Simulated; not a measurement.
# ZnPtC6N6, a composed functional: a self-consistent calculation at fixed positions

Program: an electronic-structure code (development build), plane waves with its own PAW datasets. The cell is strained, with displaced atoms. It was generated, and needn't be a real material.

## Input

Lengths are in Å, energies in eV and positions fractional. Keys for the starting density, mixing and convergence are left out.

```yaml
crystal:
  lattice:
    - [0.03200989, 5.28056826, 5.24281427]
    - [5.35988828, -0.04764846, 5.32247262]
    - [5.35626834, 5.35660667, -0.04402852]
  atoms:
    - { symbol: Zn, position: [0.49745877, 0.5016177, 0.50172567] }
    - { symbol: Pt, position: [0.00032063, 0.0017693, 0.99872236] }
    - { symbol: C, position: [0.19433483, 0.19449594, 0.80778515] }
    - { symbol: C, position: [0.80248713, 0.80538121, 0.19872109] }
    - { symbol: C, position: [0.80522696, 0.19368302, 0.19403407] }
    - { symbol: C, position: [0.19420496, 0.8071806, 0.80421575] }
    - { symbol: C, position: [0.19367096, 0.8108197, 0.19270707] }
    - { symbol: C, position: [0.80671575, 0.1943486, 0.80430829] }
    - { symbol: "N", position: [0.29765955, 0.29339103, 0.7020811] }
    - { symbol: "N", position: [0.70244316, 0.70314325, 0.29552517] }
    - { symbol: "N", position: [0.70558876, 0.29282786, 0.29769886] }
    - { symbol: "N", position: [0.29577167, 0.70303727, 0.70363563] }
    - { symbol: "N", position: [0.29901275, 0.70226021, 0.29826812] }
    - { symbol: "N", position: [0.70218823, 0.29421175, 0.70710915] }
kpoints:
  mp_grid: { grid: [3, 3, 3], shift: [0.5, 0.0, 0.0] }
magnetization:
  spin_polarized: false
scf:
  occupations: { method: methfessel_paxton, width: 0.0494 }
  lower_state_search: "off"
hamiltonian:
  pseudopotentials: { kind: paw }
  xc:
    exchange: { pbe: { weight: 1.0, kappa: 0.652, mu: 0.1009 } }
    correlation: pbe
basis:
  ecutwfc: 420
```

## Result

- Free energy: -19304.5131 eV per cell, -1378.8938 eV per atom (its zero depends on the PAW datasets)
- Energy extrapolated to zero smearing: -19304.5131 eV per cell
- Valence electrons: 84
- k-points at the start of the run: 14
- Spin: not polarised

Electrons near each atom are the smooth valence density's integral over a sphere (radii in Å: Zn 1.40, Pt 1.40, C 1.06, N 1.02). The spheres may overlap, only waves up to 11 Å⁻¹ are summed, and the values aren't ionic charges.

| Atom | Electrons |
|---|---|
| Zn 1 | 11.32 |
| Pt 2 | 17.51 |
| C 3 | 4.99 |
| C 4 | 4.96 |
| C 5 | 4.93 |
| C 6 | 4.88 |
| C 7 | 4.74 |
| C 8 | 4.96 |
| N 9 | 5.53 |
| N 10 | 5.53 |
| N 11 | 5.50 |
| N 12 | 5.48 |
| N 13 | 5.38 |
| N 14 | 5.52 |

Long-wave Fourier components of the smooth valence density, as its integral over the cell times exp(-iG·r), in electrons:

| h k l | d, Å | Re | Im |
|---|---|---|---|
| 0 1 0 | 6.205 | 4.38 | -0.21 |
| 0 0 1 | 6.199 | 3.99 | 0.27 |
| 1 1 1 | 6.130 | 3.88 | -0.09 |
| 1 0 0 | 6.082 | 3.87 | -0.14 |
| 0 1 1 | 5.342 | 43.8 | -0.40 |
| 1 0 1 | 5.341 | 43.8 | 0.22 |
| 1 1 0 | 5.303 | 43.6 | -0.24 |
| 0 1 -1 | 3.808 | 14.0 | -0.34 |
| 1 1 2 | 3.787 | 14.0 | 0.05 |
| 1 2 1 | 3.776 | 13.8 | -0.74 |
| 1 -1 0 | 3.767 | 14.0 | 0.45 |
| 1 0 -1 | 3.751 | 13.8 | 0.11 |
| 2 1 1 | 3.720 | 13.9 | 0.05 |
| 1 0 2 | 3.242 | 3.11 | -0.12 |

This state isn't known to be the ground state.
